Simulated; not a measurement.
# Ge6Zr3, PBE: a self-consistent calculation at fixed positions

Program: an electronic-structure code (development build), plane waves with its own PAW datasets. The cell is a known structure type with other elements put in, at an estimated volume. It was generated, and needn't be a real material.

## Input

Lengths are in Å, energies in eV and positions fractional. Keys for the starting density, mixing and convergence are left out.

```yaml
crystal:
  lattice:
    - [2.50675, 4.341815, 0.0]
    - [-2.50675, 4.341815, 0.0]
    - [0.0, 0.0, 6.8329]
  atoms:
    - { symbol: Ge, position: [0.164, 0.164, 0.5] }
    - { symbol: Ge, position: [0.836, 0.328, 0.83333] }
    - { symbol: Ge, position: [0.672, 0.164, 0.16667] }
    - { symbol: Ge, position: [0.836, 0.836, 0.5] }
    - { symbol: Ge, position: [0.164, 0.672, 0.83333] }
    - { symbol: Ge, position: [0.328, 0.836, 0.16667] }
    - { symbol: Zr, position: [0.5, 0.5, 0.5] }
    - { symbol: Zr, position: [0.5, 0.0, 0.83333] }
    - { symbol: Zr, position: [0.0, 0.5, 0.16667] }
kpoints:
  mp_grid: { grid: [4, 4, 3], shift: [0.0, 0.0, 0.5] }
magnetization:
  spin_polarized: false
scf:
  occupations: { method: fermi_dirac, width: 0.0591 }
  lower_state_search: "off"
hamiltonian:
  pseudopotentials: { kind: paw }
  xc: pbe
basis:
  ecutwfc: 420
```

## Result

- Free energy: -38325.5555 eV per cell, -4258.3951 eV per atom (its zero depends on the PAW datasets)
- Energy extrapolated to zero smearing: -38325.5399 eV per cell
- Valence electrons: 120
- k-points at the start of the run: 8
- Spin: not polarised

Electrons near each atom are the smooth valence density's integral over a sphere (radii in Å: Ge 1.40, Zr 1.40). The spheres may overlap, only waves up to 11 Å⁻¹ are summed, and the values aren't ionic charges.

| Atom | Electrons |
|---|---|
| Ge 1 | 13.14 |
| Ge 2 | 13.14 |
| Ge 3 | 13.14 |
| Ge 4 | 13.14 |
| Ge 5 | 13.14 |
| Ge 6 | 13.14 |
| Zr 7 | 10.23 |
| Zr 8 | 10.23 |
| Zr 9 | 10.23 |

Long-wave Fourier components of the smooth valence density, as the integral over the cell of the density times exp(-iG·r), in electrons:

| h k l | d, Å | Re | Im |
|---|---|---|---|
| 1 1 0 | 4.342 | 4.45 | 0.00 |
| 0 1 0 | 4.342 | 4.45 | 0.00 |
| 1 0 0 | 4.342 | 4.45 | 0.00 |
| 0 1 1 | 3.665 | -3.23 | -5.60 |
| 0 1 -1 | 3.665 | -3.23 | 5.60 |
| 1 0 1 | 3.665 | -3.23 | 5.60 |
| 1 0 -1 | 3.665 | -3.23 | -5.60 |
| 1 1 1 | 3.665 | 6.47 | 0.00 |
| 1 1 -1 | 3.665 | 6.47 | 0.00 |
| 0 1 2 | 2.685 | 3.80 | -6.58 |
| 0 1 -2 | 2.685 | 3.80 | 6.58 |
| 1 0 2 | 2.685 | 3.80 | 6.58 |
| 1 0 -2 | 2.685 | 3.80 | -6.58 |
| 1 1 2 | 2.685 | -7.59 | 0.00 |

This state isn't known to be the ground state.
